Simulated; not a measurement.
# ClLuO4W2, a composed functional: a self-consistent calculation at fixed positions

Program: an electronic-structure code (development build), plane waves with its own PAW datasets. The cell is a known structure type with other elements put in, at an estimated volume. It was generated, and needn't be a real material.

## Input

Lengths are in Å, energies in eV and positions fractional. Keys for the starting density, mixing and convergence are left out.

```yaml
crystal:
  lattice:
    - [3.518449, 0.0, 0.0]
    - [0.0, 3.518449, 0.0]
    - [0.0, 0.0, 8.150079]
  atoms:
    - { symbol: Cl, position: [0.0, 0.0, 0.5] }
    - { symbol: Lu, position: [0.0, 0.0, 0.0] }
    - { symbol: O, position: [0.5, 0.0, 0.848] }
    - { symbol: O, position: [0.0, 0.5, 0.848] }
    - { symbol: O, position: [0.5, 0.0, 0.152] }
    - { symbol: O, position: [0.0, 0.5, 0.152] }
    - { symbol: W, position: [0.5, 0.5, 0.7193] }
    - { symbol: W, position: [0.5, 0.5, 0.2807] }
kpoints:
  mp_grid: { grid: [3, 3, 1], shift: [0, 0, 0] }
magnetization:
  spin_polarized: false
scf:
  occupations: { method: fermi_dirac, width: 0.0149 }
hamiltonian:
  pseudopotentials: { kind: paw }
  xc:
    exchange: pbe
    correlation: pbe
    exx: { coeff: 0.324, omega: 0.176 }
basis:
  ecutwfc: 420
```

## Result

The hybrid ran on the mesh above. Its free energy and density were then corrected to a 5×5×3 mesh, by adding the change that a PBE run showed between the two meshes.

- Free energy: -38852.1637 eV per cell, -4856.5205 eV per atom (its zero depends on the PAW datasets)
- Valence electrons: 84
- k-points at the start of the run: 3
- Spin: not polarised

Electrons near each atom are the smooth valence density's integral over a sphere (radii in Å: Cl 1.28, Lu 1.40, O 0.95, W 1.40). The spheres may overlap, only waves up to 11 Å⁻¹ are summed, and the values aren't ionic charges.

| Atom | Electrons |
|---|---|
| Cl 1 | 6.16 |
| Lu 2 | 23.62 |
| O 3 | 5.90 |
| O 4 | 5.90 |
| O 5 | 5.90 |
| O 6 | 5.90 |
| W 7 | 12.46 |
| W 8 | 12.46 |

Long-wave Fourier components of the smooth valence density, as its integral over the cell times exp(-iG·r), in electrons:

| h k l | d, Å | Re | Im |
|---|---|---|---|
| 0 0 1 | 8.150 | 25.6 | 0.00 |
| 0 0 2 | 4.075 | 0.39 | 0.00 |
| 0 1 0 | 3.518 | 6.03 | 0.00 |
| 1 0 0 | 3.518 | 6.03 | 0.00 |
| 0 1 1 | 3.230 | 17.3 | 0.00 |
| 0 1 -1 | 3.230 | 17.3 | 0.00 |
| 1 0 1 | 3.230 | 17.3 | 0.00 |
| 1 0 -1 | 3.230 | 17.3 | 0.00 |
| 0 0 3 | 2.717 | 3.70 | 0.00 |
| 0 1 2 | 2.663 | 30.4 | 0.00 |
| 0 1 -2 | 2.663 | 30.4 | 0.00 |
| 1 0 2 | 2.663 | 30.4 | 0.00 |
| 1 0 -2 | 2.663 | 30.4 | 0.00 |
| 1 1 0 | 2.488 | 13.7 | 0.00 |

A later search on this cell and these settings reached a state 23 meV per atom lower, so the state above isn't the ground state.
